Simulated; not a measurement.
# Br2F4, PBE: a self-consistent calculation at fixed positions

Program: an electronic-structure code (development build), plane waves with its own PAW datasets. The cell is a known structure type with other elements put in, at an estimated volume. It was generated, and needn't be a real material.

## Input

Lengths are in Å, energies in eV and positions fractional. Keys for the starting density, mixing and convergence are left out.

```yaml
crystal:
  lattice:
    - [5.651332, 0.0, 0.0]
    - [0.0, 5.651332, 0.0]
    - [0.0, 0.0, 3.838866]
  atoms:
    - { symbol: Br, position: [0.0, 0.0, 0.0] }
    - { symbol: Br, position: [0.5, 0.5, 0.5] }
    - { symbol: F, position: [0.3053, 0.3053, 0.0] }
    - { symbol: F, position: [0.1947, 0.8053, 0.5] }
    - { symbol: F, position: [0.6947, 0.6947, 0.0] }
    - { symbol: F, position: [0.8053, 0.1947, 0.5] }
kpoints:
  mp_grid: { grid: [3, 3, 5], shift: [0.5, 0.5, 0.5] }
magnetization:
  spin_polarized: false
scf:
  occupations: { method: fermi_dirac }
  lower_state_search: "off"
hamiltonian:
  pseudopotentials: { kind: paw }
  xc: pbe
basis:
  ecutwfc: 420
```

## Result

- Free energy: -8789.4370 eV per cell, -1464.9062 eV per atom (its zero depends on the PAW datasets)
- Energy extrapolated to zero smearing: -8789.3162 eV per cell
- Valence electrons: 42
- k-points at the start of the run: 9
- Spin: not polarised

Electrons near each atom are the smooth valence density's integral over a sphere (radii in Å: Br 1.40, F 0.96). The spheres may overlap, only waves up to 11 Å⁻¹ are summed, and the values aren't ionic charges.

| Atom | Electrons |
|---|---|
| Br 1 | 5.48 |
| Br 2 | 5.48 |
| F 3 | 6.47 |
| F 4 | 6.47 |
| F 5 | 6.47 |
| F 6 | 6.47 |

Long-wave Fourier components of the smooth valence density, as its integral over the cell times exp(-iG·r), in electrons:

| h k l | d, Å | Re | Im |
|---|---|---|---|
| 1 1 0 | 3.996 | 10.5 | 0.00 |
| 1 -1 0 | 3.996 | 10.5 | 0.00 |
| 0 1 1 | 3.175 | -1.74 | 0.00 |
| 0 1 -1 | 3.175 | -1.74 | 0.00 |
| 1 0 1 | 3.175 | -1.74 | 0.00 |
| 1 0 -1 | 3.175 | -1.74 | 0.00 |
| 0 2 0 | 2.826 | -11.3 | 0.00 |
| 2 0 0 | 2.826 | -11.3 | 0.00 |
| 1 1 1 | 2.768 | -18.2 | 0.00 |
| 1 1 -1 | 2.768 | -18.2 | 0.00 |
| 1 -1 1 | 2.768 | 18.2 | 0.00 |
| 1 -1 -1 | 2.768 | 18.2 | 0.00 |
| 1 2 0 | 2.527 | 11.7 | 0.00 |
| 1 -2 0 | 2.527 | -11.7 | 0.00 |

This state isn't known to be the ground state.
